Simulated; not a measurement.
# O4Bi2IYb, PBE: a self-consistent calculation at fixed positions

Program: an electronic-structure code (development build), plane waves with its own PAW datasets. The cell is a known structure type with other elements put in, then strained and with its atoms displaced. It was generated, and needn't be a real material.

## Input

Lengths are in Å, energies in eV and positions fractional. Keys for the starting density, mixing and convergence are left out.

```yaml
crystal:
  lattice:
    - [3.901962, 0.000591, 0.014339]
    - [0.000591, 3.970983, -0.079038]
    - [0.03522, -0.194141, 9.60887]
  atoms:
    - { symbol: O, position: [0.010504, 0.42321, 0.155461] }
    - { symbol: O, position: [0.517871, 0.018525, 0.147207] }
    - { symbol: O, position: [0.063222, 0.489225, 0.882399] }
    - { symbol: O, position: [0.49546, 0.019623, 0.888078] }
    - { symbol: Bi, position: [0.527915, 0.492193, 0.250155] }
    - { symbol: Bi, position: [0.488816, 0.54584, 0.747309] }
    - { symbol: I, position: [0.096059, 0.962759, 0.521565] }
    - { symbol: Yb, position: [0.980008, 0.908495, 0.012401] }
kpoints:
  mp_grid: { grid: [5, 5, 2], shift: [0.0, 0.5, 0.0] }
magnetization:
  spin_polarized: false
scf:
  occupations: { method: fermi_dirac }
  lower_state_search: "off"
hamiltonian:
  pseudopotentials: { kind: paw }
  xc: pbe
basis:
  ecutwfc: 420
```

## Result

- Free energy: -48372.6834 eV per cell, -6046.5854 eV per atom (its zero depends on the PAW datasets)
- Energy extrapolated to zero smearing: -48372.5419 eV per cell
- Valence electrons: 95
- k-points at the start of the run: 26
- Spin: not polarised

Electrons near each atom are the smooth valence density's integral over a sphere (radii in Å: O 0.95, Bi 1.40, I 1.40, Yb 1.40). The spheres may overlap, only waves up to 11 Å⁻¹ are summed, and the values aren't ionic charges.

| Atom | Electrons |
|---|---|
| O 1 | 5.71 |
| O 2 | 5.71 |
| O 3 | 5.69 |
| O 4 | 5.61 |
| Bi 5 | 12.88 |
| Bi 6 | 12.68 |
| I 7 | 15.12 |
| Yb 8 | 22.19 |

Long-wave Fourier components of the smooth valence density, as its integral over the cell times exp(-iG·r), in electrons:

| h k l | d, Å | Re | Im |
|---|---|---|---|
| 0 0 1 | 9.603 | 22.3 | -1.40 |
| 0 0 2 | 4.801 | 8.53 | -6.55 |
| 0 1 0 | 3.969 | 8.95 | 11.4 |
| 1 0 0 | 3.902 | 8.78 | -5.50 |
| 0 1 -1 | 3.721 | 9.20 | 4.41 |
| 1 0 1 | 3.624 | 12.9 | 6.95 |
| 0 1 1 | 3.617 | 0.33 | 4.94 |
| 1 0 -1 | 3.606 | 3.16 | 7.92 |
| 0 0 3 | 3.201 | -7.00 | 5.51 |
| 0 1 -2 | 3.121 | 39.8 | 15.7 |
| 1 0 2 | 3.039 | 40.1 | -9.43 |
| 1 0 -2 | 3.017 | 38.2 | 0.13 |
| 0 1 2 | 3.000 | 39.5 | 4.76 |
| 1 1 0 | 2.783 | 18.5 | 5.20 |

This state isn't known to be the ground state.
